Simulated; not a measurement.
# V2F6, r2SCAN: a self-consistent calculation at fixed positions

Program: an electronic-structure code (development build), plane waves with its own PAW datasets. The cell is a known structure type with other elements put in, at an estimated volume. It was generated, and needn't be a real material.

## Input

Lengths are in Å, energies in eV and positions fractional. Keys for the starting density, mixing and convergence are left out.

```yaml
crystal:
  lattice:
    - [0.0, 3.94303366, 3.94303366]
    - [3.94303366, 0.0, 3.94303366]
    - [3.94303366, 3.94303366, 0.0]
  atoms:
    - { symbol: V, position: [0.0, 0.0, 0.0], spin: 2.0 }
    - { symbol: V, position: [0.5, 0.5, 0.5], spin: 2.0 }
    - { symbol: F, position: [0.75, 0.25, 0.25] }
    - { symbol: F, position: [0.25, 0.75, 0.75] }
    - { symbol: F, position: [0.25, 0.75, 0.25] }
    - { symbol: F, position: [0.75, 0.25, 0.75] }
    - { symbol: F, position: [0.25, 0.25, 0.75] }
    - { symbol: F, position: [0.75, 0.75, 0.25] }
kpoints:
  mp_grid: { grid: [4, 4, 4], shift: [0.0, 0.0, 0.0] }
magnetization:
  spin_polarized: true
scf:
  occupations: { method: fermi_dirac, width: 0.025 }
hamiltonian:
  pseudopotentials: { kind: paw }
  xc: r2scan
basis:
  ecutwfc: 500
```

## Result

- Free energy: -10701.1897 eV per cell, -1337.6487 eV per atom (its zero depends on the PAW datasets)
- Energy extrapolated to zero smearing: -10701.1897 eV per cell
- Valence electrons: 68
- k-points at the start of the run: 36 (the crystal's symmetry wasn't imposed)
- Spin: collinear
- Total spin moment of the cell: about 4.0 μB

Electrons near each atom are the smooth valence density's integral over a sphere (radii in Å: V 1.40, F 0.96). The spheres may overlap, only waves up to 11 Å⁻¹ are summed, and the values aren't ionic charges. The spin moments are the program's own, from other spheres that don't overlap.

| Atom | Electrons | Spin moment, μB |
|---|---|---|
| V 1 | 12.51 | 1.57 |
| V 2 | 12.51 | 1.57 |
| F 3 | 6.76 | 0.02 |
| F 4 | 6.76 | 0.02 |
| F 5 | 6.76 | 0.01 |
| F 6 | 6.76 | 0.01 |
| F 7 | 6.76 | 0.01 |
| F 8 | 6.76 | 0.01 |

Long-wave Fourier components of the smooth valence density, as the integral over the cell of the density times exp(-iG·r), in electrons:

| h k l | d, Å | Re | Im |
|---|---|---|---|
| 0 0 1 | 4.553 | 0.03 | 0.00 |
| 0 1 0 | 4.553 | -0.03 | 0.00 |
| 0 1 1 | 3.943 | 31.1 | 0.00 |
| 1 0 1 | 3.943 | 31.2 | 0.00 |
| 1 1 0 | 3.943 | 31.2 | 0.00 |
| 1 1 2 | 2.788 | 4.90 | 0.00 |
| 1 -1 0 | 2.788 | 4.90 | 0.00 |
| 0 1 -1 | 2.788 | 5.00 | 0.00 |
| 1 0 -1 | 2.788 | 4.90 | 0.00 |
| 1 2 1 | 2.788 | 4.90 | 0.00 |
| 2 1 1 | 2.788 | 4.84 | 0.00 |
| 0 1 2 | 2.378 | 0.09 | 0.00 |
| 0 2 1 | 2.378 | -0.09 | 0.00 |
| 1 0 2 | 2.378 | 0.05 | 0.00 |

This state isn't known to be the ground state.
